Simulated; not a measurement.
# O8Rh2P2, PBE: a self-consistent calculation at fixed positions

Program: an electronic-structure code (development build), plane waves with its own PAW datasets. The cell is a known structure type with other elements put in, then strained and with its atoms displaced. It was generated, and needn't be a real material.

## Input

Lengths are in Å, energies in eV and positions fractional. Keys for the starting density, mixing and convergence are left out.

```yaml
crystal:
  lattice:
    - [3.462231, 3.507626, -0.044601]
    - [3.53422, -3.579876, 0.072834]
    - [-0.027787, 0.116002, -6.707349]
  atoms:
    - { symbol: O, position: [0.227965, 0.17679, 0.812652] }
    - { symbol: O, position: [0.781666, 0.823932, 0.316545] }
    - { symbol: O, position: [0.178852, 0.231911, 0.185093] }
    - { symbol: O, position: [0.828709, 0.773443, 0.690171] }
    - { symbol: O, position: [0.61543, 0.273052, 0.031804] }
    - { symbol: O, position: [0.386302, 0.730813, 0.531088] }
    - { symbol: O, position: [0.277376, 0.613665, 0.969746] }
    - { symbol: O, position: [0.72601, 0.390316, 0.472213] }
    - { symbol: Rh, position: [0.184048, 0.80132, 0.751648] }
    - { symbol: Rh, position: [0.807555, 0.179327, 0.250071] }
    - { symbol: P, position: [0.316182, 0.310149, 0.00083] }
    - { symbol: P, position: [0.684879, 0.687239, 0.503745] }
kpoints:
  mp_grid: { grid: [4, 4, 3], shift: [0.5, 0.0, 0.0] }
magnetization:
  spin_polarized: false
scf:
  occupations: { method: fermi_dirac }
  lower_state_search: "off"
hamiltonian:
  pseudopotentials: { kind: paw }
  xc: pbe
basis:
  ecutwfc: 420
```

## Result

- Free energy: -18847.3436 eV per cell, -1570.6120 eV per atom (its zero depends on the PAW datasets)
- Energy extrapolated to zero smearing: -18847.1506 eV per cell
- Valence electrons: 92
- k-points at the start of the run: 24
- Spin: not polarised

Electrons near each atom are the smooth valence density's integral over a sphere (radii in Å: O 0.95, Rh 1.40, P 1.39). The spheres may overlap, only waves up to 11 Å⁻¹ are summed, and the values aren't ionic charges.

| Atom | Electrons |
|---|---|
| O 1 | 5.97 |
| O 2 | 5.97 |
| O 3 | 6.02 |
| O 4 | 6.02 |
| O 5 | 5.99 |
| O 6 | 6.03 |
| O 7 | 5.92 |
| O 8 | 5.97 |
| Rh 9 | 17.31 |
| Rh 10 | 17.16 |
| P 11 | 10.58 |
| P 12 | 10.44 |

Long-wave Fourier components of the smooth valence density, as its integral over the cell times exp(-iG·r), in electrons:

| h k l | d, Å | Re | Im |
|---|---|---|---|
| 0 0 1 | 6.704 | 0.18 | 0.25 |
| 0 1 0 | 5.028 | 4.51 | 0.63 |
| 1 0 0 | 4.928 | 4.81 | 0.14 |
| 0 1 -1 | 4.081 | 27.8 | -14.3 |
| 1 0 1 | 4.005 | 27.1 | -14.9 |
| 0 1 1 | 3.967 | -27.5 | -16.6 |
| 1 0 -1 | 3.937 | -27.3 | -15.8 |
| 1 -1 0 | 3.542 | -4.75 | 0.16 |
| 1 1 0 | 3.498 | 19.3 | 2.29 |
| 0 0 2 | 3.352 | -14.8 | 0.05 |
| 1 -1 1 | 3.176 | 17.6 | -0.33 |
| 1 1 -1 | 3.111 | -0.08 | 10.0 |
| 1 1 1 | 3.091 | 0.34 | 9.86 |
| 1 -1 -1 | 3.089 | -17.3 | 0.72 |

This state isn't known to be the ground state.
